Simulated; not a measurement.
# SrF4, r2SCANh: a self-consistent calculation at fixed positions

Program: an electronic-structure code (development build), plane waves with its own PAW datasets. The system is an isolated atom, molecule or cluster in a periodic box.

## Input

Lengths are in Å, energies in eV and positions fractional. Keys for the starting density, mixing and convergence are left out.

```yaml
crystal:
  lattice:
    - [13.480542, 0.0, 0.0]
    - [0.0, 13.480542, 0.0]
    - [0.0, 0.0, 13.480542]
  atoms:
    - { symbol: Sr, position: [0.5, 0.5, 0.5] }
    - { symbol: F, position: [0.610018744, 0.610018744, 0.610018744] }
    - { symbol: F, position: [0.610018744, 0.389981256, 0.389981256] }
    - { symbol: F, position: [0.389981256, 0.610018744, 0.389981256] }
    - { symbol: F, position: [0.389981256, 0.389981256, 0.610018744] }
kpoints:
  mp_grid: { grid: [1, 1, 1], shift: [0, 0, 0] }
magnetization:
  spin_polarized: false
scf:
  occupations: { method: gaussian, width: 0.0136 }
hamiltonian:
  pseudopotentials: { kind: paw }
  xc: r2scanh
basis:
  ecutwfc: 500
```

## Result

- Free energy: -6787.1244 eV per cell, -1357.4249 eV per atom (its zero depends on the PAW datasets)
- Valence electrons: 38
- Spin: not polarised

Electrons near each atom are the smooth valence density's integral over a sphere (radii in Å: Sr 1.40, F 0.96). The spheres may overlap, only waves up to 11 Å⁻¹ are summed, and the values aren't ionic charges.

| Atom | Electrons |
|---|---|
| Sr 1 | 7.88 |
| F 2 | 6.50 |
| F 3 | 6.50 |
| F 4 | 6.50 |
| F 5 | 6.50 |

Long-wave Fourier components of the smooth valence density, as its integral over the cell times exp(-iG·r), in electrons:

| h k l | d, Å | Re | Im |
|---|---|---|---|
| 0 0 1 | 13.480 | -30.6 | 0.00 |
| 0 1 0 | 13.480 | -30.6 | 0.00 |
| 1 0 0 | 13.480 | -30.6 | 0.00 |
| 0 1 1 | 9.532 | 25.0 | 0.00 |
| 0 1 -1 | 9.532 | 25.0 | 0.00 |
| 1 0 1 | 9.532 | 25.0 | 0.00 |
| 1 0 -1 | 9.532 | 25.0 | 0.00 |
| 1 1 0 | 9.532 | 25.0 | 0.00 |
| 1 -1 0 | 9.532 | 25.0 | 0.00 |
| 1 1 1 | 7.783 | -20.6 | -7.26 |
| 1 1 -1 | 7.783 | -20.6 | 7.26 |
| 1 -1 1 | 7.783 | -20.6 | 7.26 |
| 1 -1 -1 | 7.783 | -20.6 | -7.26 |
| 0 0 2 | 6.740 | 12.8 | 0.00 |

This state isn't known to be the ground state.
